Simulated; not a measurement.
# C8H8, a composed functional: a self-consistent calculation at fixed positions

Program: an electronic-structure code (development build), plane waves with its own PAW datasets. The cell is a known structure type with other elements put in, at an estimated volume. It was generated, and needn't be a real material.

## Input

Lengths are in Å, energies in eV and positions fractional. Keys for the starting density, mixing and convergence are left out.

```yaml
crystal:
  lattice:
    - [3.51895, 3.548123, 0.0]
    - [3.51895, -3.548123, 0.0]
    - [1.213327, 0.0, -4.560013]
  atoms:
    - { symbol: C, position: [0.397, 0.995, 0.775] }
    - { symbol: C, position: [0.005, 0.603, 0.725] }
    - { symbol: C, position: [0.603, 0.005, 0.225] }
    - { symbol: C, position: [0.995, 0.397, 0.275] }
    - { symbol: C, position: [0.996, 0.004, 0.75] }
    - { symbol: C, position: [0.004, 0.996, 0.25] }
    - { symbol: C, position: [0.405, 0.595, 0.75] }
    - { symbol: C, position: [0.595, 0.405, 0.25] }
    - { symbol: H, position: [0.2389, 0.0365, 0.5832] }
    - { symbol: H, position: [0.9635, 0.7611, 0.9168] }
    - { symbol: H, position: [0.7611, 0.9635, 0.4168] }
    - { symbol: H, position: [0.0365, 0.2389, 0.0832] }
    - { symbol: H, position: [0.3597, 0.7573, 0.9407] }
    - { symbol: H, position: [0.2427, 0.6403, 0.5593] }
    - { symbol: H, position: [0.6403, 0.2427, 0.0593] }
    - { symbol: H, position: [0.7573, 0.3597, 0.4407] }
kpoints:
  mp_grid: { grid: [4, 4, 4], shift: [0.5, 0.5, 0.0] }
magnetization:
  spin_polarized: false
scf:
  occupations: { method: fermi_dirac }
  lower_state_search: "off"
hamiltonian:
  pseudopotentials: { kind: paw }
  xc:
    exchange: { pbe: { weight: 1.0, kappa: 1.275, mu: 0.158 } }
    correlation: lyp
basis:
  ecutwfc: 420
```

## Result

- Free energy: -2077.6634 eV per cell, -129.8540 eV per atom (its zero depends on the PAW datasets)
- Energy extrapolated to zero smearing: -2077.6159 eV per cell
- Valence electrons: 40
- k-points at the start of the run: 22
- Spin: not polarised

Electrons near each atom are the smooth valence density's integral over a sphere (radii in Å: C 1.06, H 0.66). The spheres may overlap, only waves up to 11 Å⁻¹ are summed, and the values aren't ionic charges.

| Atom | Electrons |
|---|---|
| C 1 | 3.51 |
| C 2 | 3.51 |
| C 3 | 3.51 |
| C 4 | 3.51 |
| C 5 | 3.51 |
| C 6 | 3.51 |
| C 7 | 3.48 |
| C 8 | 3.48 |
| H 9 | 0.78 |
| H 10 | 0.78 |
| H 11 | 0.78 |
| H 12 | 0.78 |
| H 13 | 0.78 |
| H 14 | 0.78 |
| H 15 | 0.78 |
| H 16 | 0.78 |

Long-wave Fourier components of the smooth valence density, as the integral over the cell of the density times exp(-iG·r), in electrons:

| h k l | d, Å | Re | Im |
|---|---|---|---|
| 0 1 0 | 4.910 | 2.99 | 0.00 |
| 1 0 0 | 4.910 | 2.99 | 0.00 |
| 1 0 1 | 3.701 | 6.15 | 0.00 |
| 0 1 1 | 3.701 | -6.15 | 0.00 |
| 1 -1 0 | 3.548 | -2.79 | 0.00 |
| 1 1 0 | 3.401 | 3.72 | 0.00 |
| 0 1 -1 | 3.069 | 7.45 | 0.00 |
| 1 0 -1 | 3.069 | -7.45 | 0.00 |
| 1 -1 1 | 2.800 | 1.29 | 0.00 |
| 1 -1 -1 | 2.800 | -1.29 | 0.00 |
| 0 2 0 | 2.455 | 8.04 | 0.00 |
| 2 0 0 | 2.455 | 8.04 | 0.00 |
| 0 2 1 | 2.352 | 4.78 | 0.00 |
| 2 0 1 | 2.352 | -4.78 | 0.00 |

This state isn't known to be the ground state.
